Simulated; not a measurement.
# F6Ba2Ni, a composed functional: a self-consistent calculation at fixed positions

Program: an electronic-structure code (development build), plane waves with its own PAW datasets. The cell is a known structure type with other elements put in, at an estimated volume. It was generated, and needn't be a real material.

## Input

Lengths are in Å, energies in eV and positions fractional. Keys for the starting density, mixing and convergence are left out.

```yaml
crystal:
  lattice:
    - [-3.059043, 3.059043, 4.323196]
    - [3.059043, -3.059043, 4.323196]
    - [3.059043, 3.059043, -4.323196]
  atoms:
    - { symbol: F, position: [0.199, 0.199, 0.0] }
    - { symbol: F, position: [0.801, 0.801, 0.0] }
    - { symbol: F, position: [0.197, 0.197, 0.394] }
    - { symbol: F, position: [0.197, 0.803, 0.0] }
    - { symbol: F, position: [0.803, 0.803, 0.606] }
    - { symbol: F, position: [0.803, 0.197, 0.0] }
    - { symbol: Ba, position: [0.75, 0.25, 0.5] }
    - { symbol: Ba, position: [0.25, 0.75, 0.5] }
    - { symbol: Ni, position: [0.0, 0.0, 0.0] }
kpoints:
  mp_grid: { grid: [2, 2, 3], shift: [0, 0, 0] }
magnetization:
  spin_polarized: false
scf:
  occupations: { method: gaussian, width: 0.0367 }
hamiltonian:
  pseudopotentials: { kind: paw }
  xc:
    exchange: pbe
    correlation: pbe
    exx: { coeff: 0.329, omega: 0.212 }
basis:
  ecutwfc: 420
```

## Result

The hybrid ran on the mesh above. Its free energy and density were then corrected to a 4×4×4 mesh, by adding the change that a PBE run showed between the two meshes.

- Free energy: -22603.5068 eV per cell, -2511.5008 eV per atom (its zero depends on the PAW datasets)
- Valence electrons: 80
- k-points at the start of the run: 6
- Spin: not polarised

Electrons near each atom are the smooth valence density's integral over a sphere (radii in Å: F 0.96, Ba 1.40, Ni 1.38). The spheres may overlap, only waves up to 11 Å⁻¹ are summed, and the values aren't ionic charges.

| Atom | Electrons |
|---|---|
| F 1 | 6.85 |
| F 2 | 6.85 |
| F 3 | 6.85 |
| F 4 | 6.84 |
| F 5 | 6.85 |
| F 6 | 6.84 |
| Ba 7 | 7.24 |
| Ba 8 | 7.24 |
| Ni 9 | 21.66 |

Long-wave Fourier components of the smooth valence density, as its integral over the cell times exp(-iG·r), in electrons:

| h k l | d, Å | Re | Im |
|---|---|---|---|
| 0 1 0 | 4.994 | 28.5 | 0.00 |
| 0 1 -1 | 4.994 | 28.5 | 0.00 |
| 1 0 0 | 4.994 | 28.5 | 0.00 |
| 1 0 -1 | 4.994 | 28.5 | 0.00 |
| 0 0 1 | 4.326 | 19.8 | 0.00 |
| 1 -1 0 | 4.326 | 20.0 | 0.00 |
| 1 1 -1 | 4.323 | 19.5 | 0.00 |
| 1 -1 1 | 3.059 | 14.3 | 0.00 |
| 1 -1 -1 | 3.059 | 14.3 | 0.00 |
| 0 2 -1 | 3.058 | 14.1 | 0.00 |
| 1 1 0 | 3.058 | 13.9 | 0.00 |
| 1 1 -2 | 3.058 | 13.9 | 0.00 |
| 2 0 -1 | 3.058 | 14.1 | 0.00 |
| 0 1 1 | 2.609 | 10.5 | 0.00 |

This state isn't known to be the ground state.
